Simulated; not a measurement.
# Mg6Si6Ce3, a composed functional: a self-consistent calculation at fixed positions

Program: an electronic-structure code (development build), plane waves with its own PAW datasets. The cell is a slab in vacuum. It was generated, and needn't be a real material.

## Input

Lengths are in Å, energies in eV and positions fractional. Keys for the starting density, mixing and convergence are left out.

```yaml
crystal:
  lattice:
    - [4.304909, 0.0, 0.0]
    - [0.187455, 7.199791, 0.0]
    - [0.0, 0.0, 19.820713]
  atoms:
    - { symbol: Mg, position: [0.527508, 0.29558, 0.109817] }
    - { symbol: Mg, position: [0.531144, 0.903992, 0.271364] }
    - { symbol: Mg, position: [0.494573, 0.567533, 0.435636] }
    - { symbol: Mg, position: [0.035789, 0.44157, 0.020482] }
    - { symbol: Mg, position: [0.060129, 0.083328, 0.182832] }
    - { symbol: Mg, position: [0.935795, 0.722092, 0.335982] }
    - { symbol: Si, position: [0.381037, 0.947611, 0.129755] }
    - { symbol: Si, position: [0.499006, 0.560577, 0.317276] }
    - { symbol: Si, position: [0.506222, 0.239251, 0.488598] }
    - { symbol: Si, position: [0.44925, 0.630116, 0.073117] }
    - { symbol: Si, position: [0.530468, 0.237093, 0.222602] }
    - { symbol: Si, position: [0.410077, 0.909239, 0.399615] }
    - { symbol: Ce, position: [0.951193, 0.996491, 0.00991] }
    - { symbol: Ce, position: [0.011325, 0.606925, 0.175947] }
    - { symbol: Ce, position: [0.909677, 0.234532, 0.348322] }
kpoints:
  mp_grid: { grid: [4, 3, 1], shift: [0.5, 0.0, 0.0] }
magnetization:
  spin_polarized: false
scf:
  occupations: { method: fermi_dirac }
  lower_state_search: "off"
hamiltonian:
  pseudopotentials: { kind: paw }
  xc: { exchange: rpw86, correlation: pbe }
basis:
  ecutwfc: 420
```

## Result

- Free energy: -35381.9933 eV per cell, -2358.7996 eV per atom (its zero depends on the PAW datasets)
- Energy extrapolated to zero smearing: -35381.5116 eV per cell
- Valence electrons: 120
- k-points at the start of the run: 6
- Spin: not polarised

Electrons near each atom are the smooth valence density's integral over a sphere (radii in Å: Mg 1.40, Si 1.40, Ce 1.40). The spheres may overlap, only waves up to 11 Å⁻¹ are summed, and the values aren't ionic charges.

| Atom | Electrons |
|---|---|
| Mg 1 | 9.33 |
| Mg 2 | 9.23 |
| Mg 3 | 9.14 |
| Mg 4 | 8.97 |
| Mg 5 | 9.59 |
| Mg 6 | 9.31 |
| Si 7 | 3.59 |
| Si 8 | 3.47 |
| Si 9 | 2.81 |
| Si 10 | 3.37 |
| Si 11 | 3.47 |
| Si 12 | 3.13 |
| Ce 13 | 9.26 |
| Ce 14 | 9.33 |
| Ce 15 | 9.27 |

Long-wave Fourier components of the smooth valence density, as its integral over the cell times exp(-iG·r), in electrons:

| h k l | d, Å | Re | Im |
|---|---|---|---|
| 0 0 1 | 19.821 | 14.3 | -74.0 |
| 0 0 2 | 9.910 | -0.89 | -2.18 |
| 0 1 0 | 7.200 | -1.54 | -2.32 |
| 0 1 1 | 6.767 | 6.97 | -11.1 |
| 0 1 -1 | 6.767 | 2.41 | -6.29 |
| 0 0 3 | 6.607 | 11.7 | -17.3 |
| 0 1 2 | 5.825 | -23.0 | -9.75 |
| 0 1 -2 | 5.825 | -0.06 | -5.41 |
| 0 0 4 | 4.955 | -1.44 | -2.42 |
| 0 1 3 | 4.868 | -4.29 | 22.2 |
| 0 1 -3 | 4.868 | 7.14 | -9.15 |
| 1 0 0 | 4.303 | 6.52 | 3.64 |
| 1 0 1 | 4.205 | 20.1 | -7.00 |
| 1 0 -1 | 4.205 | 13.5 | -2.40 |

This state isn't known to be the ground state.
